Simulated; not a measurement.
# Te8Ru4, r2SCAN: a self-consistent calculation at fixed positions

Program: an electronic-structure code (development build), plane waves with its own PAW datasets. The cell is a known structure type with other elements put in, then strained and with its atoms displaced. It was generated, and needn't be a real material.

## Input

Lengths are in Å, energies in eV and positions fractional. Keys for the starting density, mixing and convergence are left out.

```yaml
crystal:
  lattice:
    - [6.12044, -0.00734, 0.135843]
    - [-0.00734, 6.181382, -0.04564]
    - [0.135843, -0.04564, 6.393891]
  atoms:
    - { symbol: Te, position: [0.395285, 0.399353, 0.386724] }
    - { symbol: Te, position: [0.109157, 0.616267, 0.878702] }
    - { symbol: Te, position: [0.861639, 0.103906, 0.612149] }
    - { symbol: Te, position: [0.630156, 0.877202, 0.107673] }
    - { symbol: Te, position: [0.602775, 0.610379, 0.615354] }
    - { symbol: Te, position: [0.883069, 0.378891, 0.127316] }
    - { symbol: Te, position: [0.106508, 0.885894, 0.386017] }
    - { symbol: Te, position: [0.407899, 0.128948, 0.893965] }
    - { symbol: Ru, position: [0.014488, 0.003628, 0.013049] }
    - { symbol: Ru, position: [0.497841, 0.005042, 0.511265] }
    - { symbol: Ru, position: [0.503852, 0.505273, 0.001815] }
    - { symbol: Ru, position: [0.97432, 0.483738, 0.487685] }
kpoints:
  mp_grid: { grid: [3, 3, 3], shift: [0.0, 0.5, 0.5] }
magnetization:
  spin_polarized: false
scf:
  occupations: { method: fermi_dirac, width: 0.0234 }
  lower_state_search: "off"
hamiltonian:
  pseudopotentials: { kind: paw }
  xc: r2scan
basis:
  ecutwfc: 500
```

## Result

- Free energy: -79521.1423 eV per cell, -6626.7619 eV per atom (its zero depends on the PAW datasets)
- Energy extrapolated to zero smearing: -79521.1423 eV per cell
- Valence electrons: 192
- k-points at the start of the run: 14
- Spin: not polarised

Electrons near each atom are the smooth valence density's integral over a sphere (radii in Å: Te 1.40, Ru 1.40). The spheres may overlap, only waves up to 11 Å⁻¹ are summed, and the values aren't ionic charges.

| Atom | Electrons |
|---|---|
| Te 1 | 14.51 |
| Te 2 | 14.36 |
| Te 3 | 14.53 |
| Te 4 | 14.45 |
| Te 5 | 14.58 |
| Te 6 | 14.48 |
| Te 7 | 14.44 |
| Te 8 | 14.47 |
| Ru 9 | 15.51 |
| Ru 10 | 15.52 |
| Ru 11 | 15.59 |
| Ru 12 | 15.53 |

Long-wave Fourier components of the smooth valence density, as its integral over the cell times exp(-iG·r), in electrons:

| h k l | d, Å | Re | Im |
|---|---|---|---|
| 0 0 1 | 6.389 | -0.46 | -1.91 |
| 0 1 0 | 6.181 | -1.14 | -1.09 |
| 1 0 0 | 6.116 | -2.48 | 5.96 |
| 1 0 1 | 4.517 | 0.31 | -7.37 |
| 0 1 -1 | 4.475 | 1.50 | -0.43 |
| 0 1 1 | 4.410 | -0.02 | 1.98 |
| 1 -1 0 | 4.352 | 0.83 | -1.02 |
| 1 1 0 | 4.343 | 3.69 | 1.01 |
| 1 0 -1 | 4.325 | -0.18 | 2.95 |
| 1 -1 1 | 3.667 | 9.89 | -3.30 |
| 1 1 1 | 3.627 | 1.79 | -0.65 |
| 1 1 -1 | 3.558 | 9.77 | 3.06 |
| 1 -1 -1 | 3.530 | 10.3 | 2.47 |
| 0 0 2 | 3.194 | 51.1 | -1.83 |

This state isn't known to be the ground state.
